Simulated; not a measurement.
# Ta2O5, a composed functional: a self-consistent calculation at fixed positions

Program: an electronic-structure code (development build), plane waves with its own PAW datasets. The cell is strained, with displaced atoms. It was generated, and needn't be a real material.

## Input

Lengths are in Å, energies in eV and positions fractional. Keys for the starting density, mixing and convergence are left out.

```yaml
crystal:
  lattice:
    - [2.57779342, 2.3583538, -0.05022543]
    - [2.54611305, -2.32312658, -0.05245459]
    - [1.90204925, 0.00968766, -5.5254529]
  atoms:
    - { symbol: Ta, position: [0.21841843, 0.21540073, 0.73333858] }
    - { symbol: Ta, position: [0.78520837, 0.77635552, 0.26508466] }
    - { symbol: O, position: [0.35212988, 0.02621847, 0.07228637] }
    - { symbol: O, position: [0.97163715, 0.63910217, 0.93754828] }
    - { symbol: O, position: [0.77150512, 0.40850511, 0.68629312] }
    - { symbol: O, position: [0.59070493, 0.23033799, 0.32604395] }
    - { symbol: O, position: [0.2019267, 0.79764236, 0.50161952] }
kpoints:
  mp_grid: { grid: [5, 5, 4], shift: [0.5, 0.5, 0.5] }
magnetization:
  spin_polarized: false
scf:
  occupations: { method: fermi_dirac }
  lower_state_search: "off"
hamiltonian:
  pseudopotentials: { kind: paw }
  xc: { exchange: { slater: 0.53, b88: 0.47 }, correlation: lyp }
basis:
  ecutwfc: 420
```

## Result

- Free energy: -22311.1023 eV per cell, -3187.3003 eV per atom (its zero depends on the PAW datasets)
- Energy extrapolated to zero smearing: -22311.1004 eV per cell
- Valence electrons: 56
- k-points at the start of the run: 50
- Spin: not polarised

Electrons near each atom are the smooth valence density's integral over a sphere (radii in Å: Ta 1.40, O 0.95). The spheres may overlap, only waves up to 11 Å⁻¹ are summed, and the values aren't ionic charges.

| Atom | Electrons |
|---|---|
| Ta 1 | 12.19 |
| Ta 2 | 12.16 |
| O 3 | 5.77 |
| O 4 | 5.79 |
| O 5 | 6.01 |
| O 6 | 6.01 |
| O 7 | 5.82 |

Long-wave Fourier components of the smooth valence density, as its integral over the cell times exp(-iG·r), in electrons:

| h k l | d, Å | Re | Im |
|---|---|---|---|
| 0 0 1 | 5.486 | -2.06 | -0.09 |
| 1 0 0 | 3.378 | 2.89 | -0.29 |
| 0 1 0 | 3.333 | 2.35 | 0.20 |
| 1 0 1 | 3.246 | 11.2 | 5.91 |
| 0 1 1 | 3.210 | 10.9 | -5.56 |
| 0 0 2 | 2.743 | -6.88 | -0.14 |
| 1 0 -1 | 2.609 | -5.76 | -7.04 |
| 0 1 -1 | 2.587 | -6.62 | 7.27 |
| 1 1 1 | 2.550 | -1.59 | -0.12 |
| 1 0 2 | 2.436 | -2.10 | -7.67 |
| 0 1 2 | 2.422 | -1.06 | 7.01 |
| 1 1 0 | 2.406 | -7.36 | -0.32 |
| 1 -1 0 | 2.341 | -2.05 | -14.6 |
| 1 1 2 | 2.229 | -3.17 | 0.87 |

This state isn't known to be the ground state.
